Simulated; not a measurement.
# ZnHg3, HSE06: a self-consistent calculation at fixed positions

Program: an electronic-structure code (development build), plane waves with its own PAW datasets. The cell is a known structure type with other elements put in, at an estimated volume. It was generated, and needn't be a real material.

## Input

Lengths are in Å, energies in eV and positions fractional. Keys for the starting density, mixing and convergence are left out.

```yaml
crystal:
  lattice:
    - [4.470114, 0.0, 0.0]
    - [0.0, 4.470114, 0.0]
    - [0.0, 0.0, 4.470114]
  atoms:
    - { symbol: Zn, position: [0.0, 0.0, 0.0] }
    - { symbol: Hg, position: [0.0, 0.5, 0.5] }
    - { symbol: Hg, position: [0.5, 0.0, 0.5] }
    - { symbol: Hg, position: [0.5, 0.5, 0.0] }
kpoints:
  mp_grid: { grid: [2, 2, 2], shift: [0, 0, 0] }
magnetization:
  spin_polarized: false
scf:
  occupations: { method: fermi_dirac }
hamiltonian:
  pseudopotentials: { kind: paw }
  xc: hse06
basis:
  ecutwfc: 420
```

## Result

The hybrid ran on the mesh above. Its free energy and density were then corrected to a 4×4×4 mesh, by adding the change that a PBE run showed between the two meshes.

- Free energy: -44768.7504 eV per cell, -11192.1876 eV per atom (its zero depends on the PAW datasets)
- Valence electrons: 72
- k-points at the start of the run: 4
- Spin: not polarised

Electrons near each atom are the smooth valence density's integral over a sphere (radii in Å: Zn 1.40, Hg 1.40). The spheres may overlap, only waves up to 11 Å⁻¹ are summed, and the values aren't ionic charges.

| Atom | Electrons |
|---|---|
| Zn 1 | 10.88 |
| Hg 2 | 18.60 |
| Hg 3 | 18.60 |
| Hg 4 | 18.60 |

Long-wave Fourier components of the smooth valence density, as its integral over the cell times exp(-iG·r), in electrons:

| h k l | d, Å | Re | Im |
|---|---|---|---|
| 0 0 1 | 4.470 | -5.98 | 0.00 |
| 0 1 0 | 4.470 | -5.98 | 0.00 |
| 1 0 0 | 4.470 | -5.98 | 0.00 |
| 0 1 1 | 3.161 | -4.43 | 0.00 |
| 0 1 -1 | 3.161 | -4.43 | 0.00 |
| 1 0 1 | 3.161 | -4.43 | 0.00 |
| 1 0 -1 | 3.161 | -4.43 | 0.00 |
| 1 1 0 | 3.161 | -4.43 | 0.00 |
| 1 -1 0 | 3.161 | -4.43 | 0.00 |
| 1 1 1 | 2.581 | 40.3 | 0.00 |
| 1 1 -1 | 2.581 | 40.3 | 0.00 |
| 1 -1 1 | 2.581 | 40.3 | 0.00 |
| 1 -1 -1 | 2.581 | 40.3 | 0.00 |
| 0 0 2 | 2.235 | 34.4 | 0.00 |

This state isn't known to be the ground state.
